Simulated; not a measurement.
# CoCa2N2, a composed functional: a self-consistent calculation at fixed positions

Program: an electronic-structure code (development build), plane waves with its own PAW datasets. The cell is a known structure type with other elements put in, then strained and with its atoms displaced. It was generated, and needn't be a real material.

## Input

Lengths are in Å, energies in eV and positions fractional. Keys for the starting density, mixing and convergence are left out.

```yaml
crystal:
  lattice:
    - [0.02088, 3.578446, -0.005217]
    - [3.587584, 0.02088, 0.006897]
    - [1.792459, 1.808568, -6.13971]
  atoms:
    - { symbol: Co, position: [0.981426, 0.038093, 0.002376], spin: 3.0 }
    - { symbol: Ca, position: [0.407703, 0.327525, 0.331031] }
    - { symbol: Ca, position: [0.585426, 0.679984, 0.696256] }
    - { symbol: "N", position: [0.15022, 0.154646, 0.717498] }
    - { symbol: "N", position: [0.796587, 0.901962, 0.318046] }
kpoints:
  mp_grid: { grid: [5, 5, 3], shift: [0, 0, 0] }
magnetization:
  spin_polarized: true
scf:
  occupations: { method: fermi_dirac }
hamiltonian:
  pseudopotentials: { kind: paw }
  xc: { preset: r2scan0, exx: 0.319 }
basis:
  ecutwfc: 500
```

## Result

- Free energy: -9543.4938 eV per cell, -1908.6988 eV per atom (its zero depends on the PAW datasets)
- Energy extrapolated to zero smearing: -9543.4938 eV per cell
- Valence electrons: 47
- k-points at the start of the run: 38
- Spin: collinear
- Total spin moment of the cell: about 3.0 μB

Electrons near each atom are the smooth valence density's integral over a sphere (radii in Å: Co 1.39, Ca 1.40, N 1.02). The spheres may overlap, only waves up to 11 Å⁻¹ are summed, and the values aren't ionic charges. The spin moments are the program's own, from other spheres that don't overlap.

| Atom | Electrons | Spin moment, μB |
|---|---|---|
| Co 1 | 16.92 | 2.36 |
| Ca 2 | 8.77 | 0.00 |
| Ca 3 | 8.65 | 0.01 |
| N 4 | 4.97 | 0.20 |
| N 5 | 4.89 | 0.18 |

Long-wave Fourier components of the smooth valence density, as its integral over the cell times exp(-iG·r), in electrons:

| h k l | d, Å | Re | Im |
|---|---|---|---|
| 0 0 1 | 6.141 | 5.66 | 0.65 |
| 0 1 0 | 3.447 | 12.7 | -4.00 |
| 0 1 1 | 3.440 | 8.44 | -3.51 |
| 1 0 1 | 3.438 | 17.1 | 1.77 |
| 1 0 0 | 3.433 | 5.99 | 1.89 |
| 0 0 2 | 3.070 | -0.88 | 2.35 |
| 0 1 -1 | 2.703 | 16.0 | -1.61 |
| 1 0 2 | 2.698 | 15.8 | -0.13 |
| 0 1 2 | 2.693 | 15.3 | -2.59 |
| 1 0 -1 | 2.690 | 14.0 | 0.71 |
| 1 1 1 | 2.548 | 26.3 | -3.10 |
| 1 -1 0 | 2.519 | 23.9 | 6.22 |
| 1 1 0 | 2.354 | 7.97 | -1.28 |
| 1 1 2 | 2.353 | 3.07 | -0.21 |

This state isn't known to be the ground state. A hybrid can settle in a wrong state on a partly filled d or f shell, so these values are doubtful.
